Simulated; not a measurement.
# Cl6ReCs, PBE with spin-orbit coupling: a self-consistent calculation at fixed positions

Program: an electronic-structure code (development build), plane waves with its own PAW datasets. The cell is a known structure type with other elements put in, at an estimated volume. It was generated, and needn't be a real material.

## Input

Lengths are in Å, energies in eV and positions fractional. Keys for the starting density, mixing and convergence are left out.

```yaml
crystal:
  lattice:
    - [4.768759, 2.753249, 3.295356]
    - [-4.768759, 2.753249, 3.295356]
    - [0.0, -5.506486, 3.295356]
  atoms:
    - { symbol: Cl, position: [0.1926, 0.9201, 0.2905] }
    - { symbol: Cl, position: [0.2905, 0.1926, 0.9201] }
    - { symbol: Cl, position: [0.9201, 0.2905, 0.1926] }
    - { symbol: Cl, position: [0.8074, 0.0799, 0.7095] }
    - { symbol: Cl, position: [0.7095, 0.8074, 0.0799] }
    - { symbol: Cl, position: [0.0799, 0.7095, 0.8074] }
    - { symbol: Re, position: [0.0, 0.0, 0.0], spin: 2, spin_axis: [0.0, -0.85808, 0.51352] }
    - { symbol: Cs, position: [0.5, 0.5, 0.5] }
kpoints:
  mp_grid: { grid: [3, 3, 3], shift: [0.5, 0.5, 0.5] }
magnetization:
  noncollinear: true
  spin_orbit: true
scf:
  occupations: { method: fermi_dirac }
hamiltonian:
  pseudopotentials: { kind: paw_fr }
  xc: pbe
basis:
  ecutwfc: 420
```

## Result

- Free energy: -23054.9257 eV per cell, -2881.8657 eV per atom (its zero depends on the PAW datasets)
- Energy extrapolated to zero smearing: -23054.8574 eV per cell
- Valence electrons: 66
- k-points at the start of the run: 14
- Spin: spinor wavefunctions
- Total spin moment of the cell: about (0.0, 0.0, 1.9) μB

Electrons near each atom are the smooth valence density's integral over a sphere (radii in Å: Cl 1.28, Re 1.40, Cs 1.40). The spheres may overlap, only waves up to 11 Å⁻¹ are summed, and the values aren't ionic charges. The spin moments are the program's own, under a smooth weight round each atom that overlaps its neighbours', so an atom can show some of a neighbour's spin and they needn't add up to the total.

| Atom | Electrons | Spin moment (x, y, z), μB |
|---|---|---|
| Cl 1 | 6.29 | 0.00, 0.00, 0.08 |
| Cl 2 | 6.29 | 0.00, 0.00, 0.08 |
| Cl 3 | 6.29 | 0.00, 0.00, 0.08 |
| Cl 4 | 6.29 | 0.00, 0.00, 0.08 |
| Cl 5 | 6.29 | 0.00, 0.00, 0.08 |
| Cl 6 | 6.29 | 0.00, 0.00, 0.08 |
| Re 7 | 13.95 | 0.00, 0.00, 1.02 |
| Cs 8 | 6.67 | 0.00, 0.00, 0.00 |

Long-wave Fourier components of the smooth valence density, as its integral over the cell times exp(-iG·r), in electrons:

| h k l | d, Å | Re | Im |
|---|---|---|---|
| 1 0 0 | 6.339 | 17.8 | 0.00 |
| 0 1 0 | 6.339 | 17.8 | 0.00 |
| 0 0 1 | 6.339 | 17.8 | 0.00 |
| 0 1 -1 | 4.769 | 16.7 | 0.00 |
| 1 0 -1 | 4.769 | 16.7 | 0.00 |
| 1 -1 0 | 4.769 | 16.7 | 0.00 |
| 1 1 0 | 4.242 | 15.6 | 0.00 |
| 0 1 1 | 4.242 | 15.6 | 0.00 |
| 1 0 1 | 4.242 | 15.6 | 0.00 |
| 1 1 -1 | 3.811 | 10.0 | 0.00 |
| 1 -1 1 | 3.811 | 10.0 | 0.00 |
| 1 -1 -1 | 3.811 | 10.0 | 0.00 |
| 1 1 1 | 3.295 | -14.1 | 0.00 |
| 2 0 0 | 3.169 | 3.62 | 0.00 |

This state isn't known to be the ground state.
